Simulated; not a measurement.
# Sm3NCd, a composed functional: a self-consistent calculation at fixed positions

Program: an electronic-structure code (development build), plane waves with its own PAW datasets. The cell is a known structure type with other elements put in, at an estimated volume. It was generated, and needn't be a real material.

## Input

Lengths are in Å, energies in eV and positions fractional. Keys for the starting density, mixing and convergence are left out.

```yaml
crystal:
  lattice:
    - [4.958043, 0.0, 0.0]
    - [0.0, 4.958043, 0.0]
    - [0.0, 0.0, 4.958043]
  atoms:
    - { symbol: Sm, position: [0.5, 0.5, 0.0] }
    - { symbol: Sm, position: [0.0, 0.5, 0.5] }
    - { symbol: Sm, position: [0.5, 0.0, 0.5] }
    - { symbol: "N", position: [0.5, 0.5, 0.5] }
    - { symbol: Cd, position: [0.0, 0.0, 0.0] }
kpoints:
  mp_grid: { grid: [4, 4, 4], shift: [0.5, 0.5, 0.5] }
magnetization:
  spin_polarized: false
scf:
  occupations: { method: gaussian, width: 0.0341 }
  lower_state_search: "off"
hamiltonian:
  pseudopotentials: { kind: paw }
  xc: { exchange: { rpw86: 0.4, slater: 0.6 }, correlation: lyp }
basis:
  ecutwfc: 420
```

## Result

- Free energy: -32825.9877 eV per cell, -6565.1975 eV per atom (its zero depends on the PAW datasets)
- Energy extrapolated to zero smearing: -32825.9319 eV per cell
- Valence electrons: 73
- k-points at the start of the run: 4
- Spin: not polarised

Electrons near each atom are the smooth valence density's integral over a sphere (radii in Å: Sm 1.40, N 1.02, Cd 1.40). The spheres may overlap, only waves up to 11 Å⁻¹ are summed, and the values aren't ionic charges.

| Atom | Electrons |
|---|---|
| Sm 1 | 13.75 |
| Sm 2 | 13.75 |
| Sm 3 | 13.75 |
| N 4 | 4.78 |
| Cd 5 | 18.79 |

Long-wave Fourier components of the smooth valence density, as its integral over the cell times exp(-iG·r), in electrons:

| h k l | d, Å | Re | Im |
|---|---|---|---|
| 0 0 1 | 4.958 | 0.34 | 0.00 |
| 0 1 0 | 4.958 | 0.34 | 0.00 |
| 1 0 0 | 4.958 | 0.34 | 0.00 |
| 0 1 1 | 3.506 | 8.80 | 0.00 |
| 0 1 -1 | 3.506 | 8.80 | 0.00 |
| 1 0 1 | 3.506 | 8.80 | 0.00 |
| 1 0 -1 | 3.506 | 8.80 | 0.00 |
| 1 1 0 | 3.506 | 8.80 | 0.00 |
| 1 -1 0 | 3.506 | 8.80 | 0.00 |
| 1 1 1 | 2.862 | 34.4 | 0.00 |
| 1 1 -1 | 2.862 | 34.4 | 0.00 |
| 1 -1 1 | 2.862 | 34.4 | 0.00 |
| 1 -1 -1 | 2.862 | 34.4 | 0.00 |
| 0 0 2 | 2.479 | 35.4 | 0.00 |

A later search on this cell and these settings reached a state 2.7 meV per atom lower, so the state above isn't the ground state.
